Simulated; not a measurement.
# Zn2F10Pd2, PBE: a self-consistent calculation at fixed positions

Program: an electronic-structure code (development build), plane waves with its own PAW datasets. The cell is a known structure type with other elements put in, at an estimated volume. It was generated, and needn't be a real material.

## Input

Lengths are in Å, energies in eV and positions fractional. Keys for the starting density, mixing and convergence are left out.

```yaml
crystal:
  lattice:
    - [-9.725688, 0.0, 0.0]
    - [0.0, 0.0, 3.649682]
    - [0.0, 5.020861, 1.824841]
  atoms:
    - { symbol: Zn, position: [0.75, 0.818, 0.408] }
    - { symbol: Zn, position: [0.25, 0.226, 0.592] }
    - { symbol: F, position: [0.885, 0.721, 0.658] }
    - { symbol: F, position: [0.115, 0.379, 0.342] }
    - { symbol: F, position: [0.615, 0.721, 0.658] }
    - { symbol: F, position: [0.385, 0.379, 0.342] }
    - { symbol: F, position: [0.75, 0.286, 0.392] }
    - { symbol: F, position: [0.25, 0.678, 0.608] }
    - { symbol: F, position: [0.888, 0.938, 0.124] }
    - { symbol: F, position: [0.112, 0.062, 0.876] }
    - { symbol: F, position: [0.612, 0.938, 0.124] }
    - { symbol: F, position: [0.388, 0.062, 0.876] }
    - { symbol: Pd, position: [0.0, 0.499, 0.0] }
    - { symbol: Pd, position: [0.5, 0.499, 0.0] }
kpoints:
  mp_grid: { grid: [2, 5, 4], shift: [0.0, 0.0, 0.0] }
magnetization:
  spin_polarized: false
scf:
  occupations: { method: fermi_dirac }
  lower_state_search: "off"
hamiltonian:
  pseudopotentials: { kind: paw }
  xc: pbe
basis:
  ecutwfc: 420
```

## Result

- Free energy: -28659.5034 eV per cell, -2047.1074 eV per atom (its zero depends on the PAW datasets)
- Energy extrapolated to zero smearing: -28659.4099 eV per cell
- Valence electrons: 130
- k-points at the start of the run: 22
- Spin: not polarised

Electrons near each atom are the smooth valence density's integral over a sphere (radii in Å: Zn 1.40, F 0.96, Pd 1.40). The spheres may overlap, only waves up to 11 Å⁻¹ are summed, and the values aren't ionic charges.

| Atom | Electrons |
|---|---|
| Zn 1 | 13.20 |
| Zn 2 | 13.20 |
| F 3 | 6.71 |
| F 4 | 6.71 |
| F 5 | 6.71 |
| F 6 | 6.71 |
| F 7 | 6.82 |
| F 8 | 6.82 |
| F 9 | 6.66 |
| F 10 | 6.66 |
| F 11 | 6.66 |
| F 12 | 6.66 |
| Pd 13 | 16.91 |
| Pd 14 | 16.91 |

Long-wave Fourier components of the smooth valence density, as its integral over the cell times exp(-iG·r), in electrons:

| h k l | d, Å | Re | Im |
|---|---|---|---|
| 0 0 1 | 5.021 | 6.86 | 0.00 |
| 2 0 0 | 4.863 | 3.92 | 0.00 |
| 1 0 1 | 4.461 | 16.0 | 0.00 |
| 1 0 -1 | 4.461 | -16.0 | 0.00 |
| 2 0 1 | 3.493 | 50.3 | 0.00 |
| 2 0 -1 | 3.493 | 50.3 | 0.00 |
| 0 1 0 | 3.430 | -13.0 | 2.13 |
| 0 1 1 | 3.430 | -13.0 | 2.13 |
| 1 1 0 | 3.235 | -23.7 | 7.56 |
| 1 -1 0 | 3.235 | 23.7 | 7.56 |
| 1 1 1 | 3.235 | 23.7 | -7.56 |
| 1 -1 -1 | 3.235 | -23.7 | -7.56 |
| 2 1 0 | 2.803 | -20.8 | 1.27 |
| 2 1 1 | 2.803 | -20.8 | 1.27 |

This state isn't known to be the ground state.
